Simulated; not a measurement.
# Si2Rh2, r2SCAN +U: a self-consistent calculation at fixed positions

Program: an electronic-structure code (development build), plane waves with its own PAW datasets. The cell is a crystal's, with a point defect. It was generated, and needn't be a real material.

## Input

Lengths are in Å, energies in eV and positions fractional. Keys for the starting density, mixing and convergence are left out.

```yaml
crystal:
  lattice:
    - [0.003135, 4.074895, 0.028365]
    - [4.011949, 0.003135, -0.005138]
    - [2.01389, 2.003973, -4.992935]
  atoms:
    - { symbol: Si, position: [0.379042, 0.360563, 0.246588] }
    - { symbol: Si, position: [0.657826, 0.599782, 0.741082] }
    - { symbol: Rh, position: [0.776816, 0.272831, 0.477962] }
    - { symbol: Rh, position: [0.27465, 0.79089, 0.479577] }
kpoints:
  mp_grid: { grid: [5, 5, 4], shift: [0.0, 0.0, 0.5] }
magnetization:
  spin_polarized: true
scf:
  occupations: { method: fermi_dirac }
hamiltonian:
  pseudopotentials: { kind: paw }
  xc: r2scan
  hubbard:
    projectors: all-electron-ortho-atomic
    sites: [{ species: Rh, l: d, u_eff: 1.25 }]
basis:
  ecutwfc: 500
```

## Result

- Free energy: -14108.4883 eV per cell, -3527.1221 eV per atom (its zero depends on the PAW datasets)
- Energy extrapolated to zero smearing: -14108.4752 eV per cell
- Valence electrons: 42
- k-points at the start of the run: 50
- Spin: collinear, with every site's spin moment under 0.01 μB

Electrons near each atom are the smooth valence density's integral over a sphere (radii in Å: Si 1.40, Rh 1.40). The spheres may overlap, only waves up to 11 Å⁻¹ are summed, and the values aren't ionic charges.

| Atom | Electrons |
|---|---|
| Si 1 | 3.90 |
| Si 2 | 3.56 |
| Rh 3 | 16.56 |
| Rh 4 | 16.58 |

Long-wave Fourier components of the smooth valence density, as the integral over the cell of the density times exp(-iG·r), in electrons:

| h k l | d, Å | Re | Im |
|---|---|---|---|
| 0 0 1 | 5.004 | -28.4 | -3.82 |
| 1 0 0 | 3.792 | -1.97 | 0.21 |
| 1 0 1 | 3.756 | -2.57 | 0.21 |
| 0 1 1 | 3.727 | -3.70 | -0.23 |
| 0 1 0 | 3.721 | -0.95 | -0.58 |
| 1 1 1 | 2.861 | -18.2 | 4.82 |
| 1 -1 0 | 2.857 | -18.8 | -1.29 |
| 1 0 -1 | 2.599 | 0.80 | -0.11 |
| 0 1 2 | 2.568 | 2.14 | 0.30 |
| 1 0 2 | 2.564 | 0.84 | -0.02 |
| 0 1 -1 | 2.562 | -0.03 | 0.39 |
| 0 0 2 | 2.502 | 16.3 | 4.67 |
| 1 -1 -1 | 2.493 | 17.7 | -1.61 |
| 1 1 0 | 2.492 | 16.6 | -6.35 |

This state isn't known to be the ground state.
